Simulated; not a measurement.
# Gd2Cu2H6Os2, PBE: a self-consistent calculation at fixed positions

Program: an electronic-structure code (development build), plane waves with its own PAW datasets. The cell is a stack of two films. It was generated, and needn't be a real material.

## Input

Lengths are in Å, energies in eV and positions fractional. Keys for the starting density, mixing and convergence are left out.

```yaml
crystal:
  lattice:
    - [3.885964, 0.01819, 0.008076]
    - [0.021676, 4.597401, -0.007457]
    - [0.020804, -0.01612, 9.909722]
  atoms:
    - { symbol: Gd, position: [0.674466, 0.140867, 0.135151] }
    - { symbol: Gd, position: [0.644718, 0.653738, 0.396743] }
    - { symbol: Cu, position: [0.14344, 0.633233, 0.120145] }
    - { symbol: Cu, position: [0.129015, 0.201975, 0.376108] }
    - { symbol: H, position: [0.41556, 0.243875, 0.722308] }
    - { symbol: H, position: [0.172241, 0.773904, 0.831208] }
    - { symbol: H, position: [0.404829, 0.256281, 0.924887] }
    - { symbol: H, position: [0.728191, 0.766881, 0.848342] }
    - { symbol: H, position: [0.936981, 0.524122, 0.62615] }
    - { symbol: H, position: [0.945018, 0.013275, 0.627555] }
    - { symbol: Os, position: [0.448932, 0.76319, 0.630717] }
    - { symbol: Os, position: [0.920196, 0.256923, 0.826804] }
kpoints:
  mp_grid: { grid: [5, 4, 2], shift: [0.5, 0.5, 0.0] }
magnetization:
  spin_polarized: false
scf:
  occupations: { method: fermi_dirac }
  lower_state_search: "off"
hamiltonian:
  pseudopotentials: { kind: paw }
  xc: pbe
basis:
  ecutwfc: 420
```

## Result

- Free energy: -54755.0538 eV per cell, -4562.9211 eV per atom (its zero depends on the PAW datasets)
- Energy extrapolated to zero smearing: -54754.1590 eV per cell
- Valence electrons: 112
- k-points at the start of the run: 20
- Spin: not polarised

Electrons near each atom are the smooth valence density's integral over a sphere (radii in Å: Gd 1.40, Cu 1.40, H 0.66, Os 1.40). The spheres may overlap, only waves up to 11 Å⁻¹ are summed, and the values aren't ionic charges.

| Atom | Electrons |
|---|---|
| Gd 1 | 15.82 |
| Gd 2 | 16.02 |
| Cu 3 | 18.24 |
| Cu 4 | 18.31 |
| H 5 | 0.51 |
| H 6 | 0.47 |
| H 7 | 0.56 |
| H 8 | 0.47 |
| H 9 | 0.53 |
| H 10 | 0.52 |
| Os 11 | 14.46 |
| Os 12 | 14.26 |

Long-wave Fourier components of the smooth valence density, as its integral over the cell times exp(-iG·r), in electrons:

| h k l | d, Å | Re | Im |
|---|---|---|---|
| 0 0 1 | 9.910 | -4.93 | -19.7 |
| 0 0 2 | 4.955 | -5.86 | -2.36 |
| 0 1 0 | 4.597 | -4.72 | -2.85 |
| 0 1 -1 | 4.176 | 1.33 | -11.5 |
| 0 1 1 | 4.165 | -2.96 | -5.74 |
| 1 0 0 | 3.886 | 6.98 | -1.32 |
| 1 0 1 | 3.623 | 7.25 | -1.78 |
| 1 0 -1 | 3.612 | 16.3 | 7.29 |
| 0 1 -2 | 3.376 | -28.7 | 8.68 |
| 0 1 2 | 3.365 | 22.2 | 9.08 |
| 0 0 3 | 3.303 | -6.51 | -32.9 |
| 1 0 2 | 3.064 | -10.1 | 11.8 |
| 1 0 -2 | 3.051 | 0.97 | -15.4 |
| 1 1 0 | 2.982 | 1.79 | -14.3 |

This state isn't known to be the ground state.
